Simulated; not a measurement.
# Se2CeRb, revPBE with spin-orbit coupling: a self-consistent calculation at fixed positions

Program: an electronic-structure code (development build), plane waves with its own PAW datasets. The cell is a known structure type with other elements put in, then strained and with its atoms displaced. It was generated, and needn't be a real material.

## Input

Lengths are in Å, energies in eV and positions fractional. Keys for the starting density, mixing and convergence are left out.

```yaml
crystal:
  lattice:
    - [4.297867, 0.004578, -0.005645]
    - [-2.144969, 3.716306, -0.000783]
    - [-0.013323, -2.486937, 8.130612]
  atoms:
    - { symbol: Se, position: [0.253994, 0.549588, 0.712614] }
    - { symbol: Se, position: [0.797399, 0.463494, 0.302456] }
    - { symbol: Ce, position: [0.448233, 0.99962, 0.514645], spin: 1, spin_axis: [-0.00157, -0.2925, 0.95627] }
    - { symbol: Rb, position: [0.085801, 0.115105, 0.017408] }
kpoints:
  mp_grid: { grid: [5, 5, 3], shift: [0.0, 0.0, 0.0] }
magnetization:
  noncollinear: true
  spin_orbit: true
scf:
  occupations: { method: fermi_dirac }
hamiltonian:
  pseudopotentials: { kind: paw_fr }
  xc: revpbe
basis:
  ecutwfc: 420
```

## Result

- Free energy: -20814.4534 eV per cell, -5203.6133 eV per atom (its zero depends on the PAW datasets)
- Energy extrapolated to zero smearing: -20814.3771 eV per cell
- Valence electrons: 53
- k-points at the start of the run: 75
- Spin: spinor wavefunctions
- Total spin moment of the cell: about (0.1, -0.4, 0.6) μB

Electrons near each atom are the smooth valence density's integral over a sphere (radii in Å: Se 1.40, Ce 1.40, Rb 1.40). The spheres may overlap, only waves up to 11 Å⁻¹ are summed, and the values aren't ionic charges. The spin moments are the program's own, under a smooth weight round each atom that overlaps its neighbours', so an atom can show some of a neighbour's spin and they needn't add up to the total.

| Atom | Electrons | Spin moment (x, y, z), μB |
|---|---|---|
| Se 1 | 15.15 | 0.00, 0.01, -0.01 |
| Se 2 | 15.15 | 0.00, 0.01, -0.01 |
| Ce 3 | 9.35 | 0.14, -0.36, 0.50 |
| Rb 4 | 7.49 | 0.00, 0.00, 0.00 |

Long-wave Fourier components of the smooth valence density, as its integral over the cell times exp(-iG·r), in electrons:

| h k l | d, Å | Re | Im |
|---|---|---|---|
| 0 0 1 | 8.128 | -10.9 | 0.48 |
| 0 0 2 | 4.064 | -9.58 | -0.40 |
| 1 0 0 | 3.680 | 2.02 | -5.21 |
| 0 1 -1 | 3.677 | 11.2 | -3.53 |
| 1 -1 0 | 3.676 | -10.4 | 0.16 |
| 1 0 -1 | 3.565 | -13.9 | 3.04 |
| 0 1 0 | 3.555 | -13.7 | -2.36 |
| 1 -1 1 | 3.555 | -7.66 | 4.88 |
| 0 1 -2 | 3.177 | 24.1 | -0.44 |
| 1 -1 -1 | 3.176 | 31.5 | 1.68 |
| 1 0 1 | 3.174 | 28.8 | -5.86 |
| 1 0 -2 | 2.965 | 8.95 | -4.18 |
| 1 -1 2 | 2.955 | 17.1 | -4.59 |
| 0 1 1 | 2.954 | -1.45 | -2.67 |

This state isn't known to be the ground state. An open f shell has many self-consistent states, and a run often ends in a higher one.
